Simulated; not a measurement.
# CuC2N2S2, HSE06: a self-consistent calculation at fixed positions

Program: an electronic-structure code (development build), plane waves with its own PAW datasets. The cell is strained, with displaced atoms. It was generated, and needn't be a real material.

## Input

Lengths are in Å, energies in eV and positions fractional. Keys for the starting density, mixing and convergence are left out.

```yaml
crystal:
  lattice:
    - [3.894853, 0.009938, -0.031427]
    - [1.664734, 5.256504, 0.0144]
    - [0.473547, 1.152039, 6.29547]
  atoms:
    - { symbol: Cu, position: [0.998977, 0.000343, 0.997511] }
    - { symbol: C, position: [0.232484, 0.524768, 0.787072] }
    - { symbol: C, position: [0.77528, 0.483091, 0.213218] }
    - { symbol: "N", position: [0.831986, 0.294393, 0.1572] }
    - { symbol: "N", position: [0.147225, 0.718645, 0.837753] }
    - { symbol: S, position: [0.319837, 0.23302, 0.716567] }
    - { symbol: S, position: [0.678291, 0.781559, 0.278869] }
kpoints:
  mp_grid: { grid: [3, 2, 2], shift: [0, 0, 0] }
magnetization:
  spin_polarized: false
scf:
  occupations: { method: fermi_dirac, width: 0.12 }
hamiltonian:
  pseudopotentials: { kind: paw }
  xc: hse06
basis:
  ecutwfc: 420
```

## Result

The hybrid ran on the mesh above. Its free energy and density were then corrected to a 5×4×3 mesh, by adding the change that a PBE run showed between the two meshes.

- Free energy: -9695.9695 eV per cell, -1385.1385 eV per atom (its zero depends on the PAW datasets)
- Valence electrons: 49
- k-points at the start of the run: 8
- Spin: not polarised

Electrons near each atom are the smooth valence density's integral over a sphere (radii in Å: Cu 1.40, C 1.06, N 1.02, S 1.32). The spheres may overlap, only waves up to 11 Å⁻¹ are summed, and the values aren't ionic charges.

| Atom | Electrons |
|---|---|
| Cu 1 | 18.56 |
| C 2 | 4.95 |
| C 3 | 4.94 |
| N 4 | 5.46 |
| N 5 | 5.47 |
| S 6 | 5.54 |
| S 7 | 5.51 |

Long-wave Fourier components of the smooth valence density, as the integral over the cell of the density times exp(-iG·r), in electrons:

| h k l | d, Å | Re | Im |
|---|---|---|---|
| 0 0 1 | 6.293 | 22.2 | 0.33 |
| 0 1 0 | 5.162 | 10.0 | 0.15 |
| 0 1 1 | 4.411 | 14.2 | 0.24 |
| 1 0 0 | 3.710 | 17.8 | 0.35 |
| 0 1 -1 | 3.672 | 13.6 | -0.16 |
| 1 1 0 | 3.556 | 14.4 | 0.46 |
| 1 1 1 | 3.291 | 7.97 | 0.46 |
| 1 0 1 | 3.206 | 31.9 | 0.90 |
| 1 0 -1 | 3.186 | 3.04 | -0.15 |
| 0 0 2 | 3.146 | 2.63 | 0.22 |
| 0 1 2 | 2.939 | 10.2 | 0.43 |
| 1 1 -1 | 2.932 | 27.4 | -0.43 |
| 1 -1 0 | 2.660 | 10.3 | -0.31 |
| 0 2 0 | 2.581 | 7.92 | 0.57 |

This state isn't known to be the ground state.
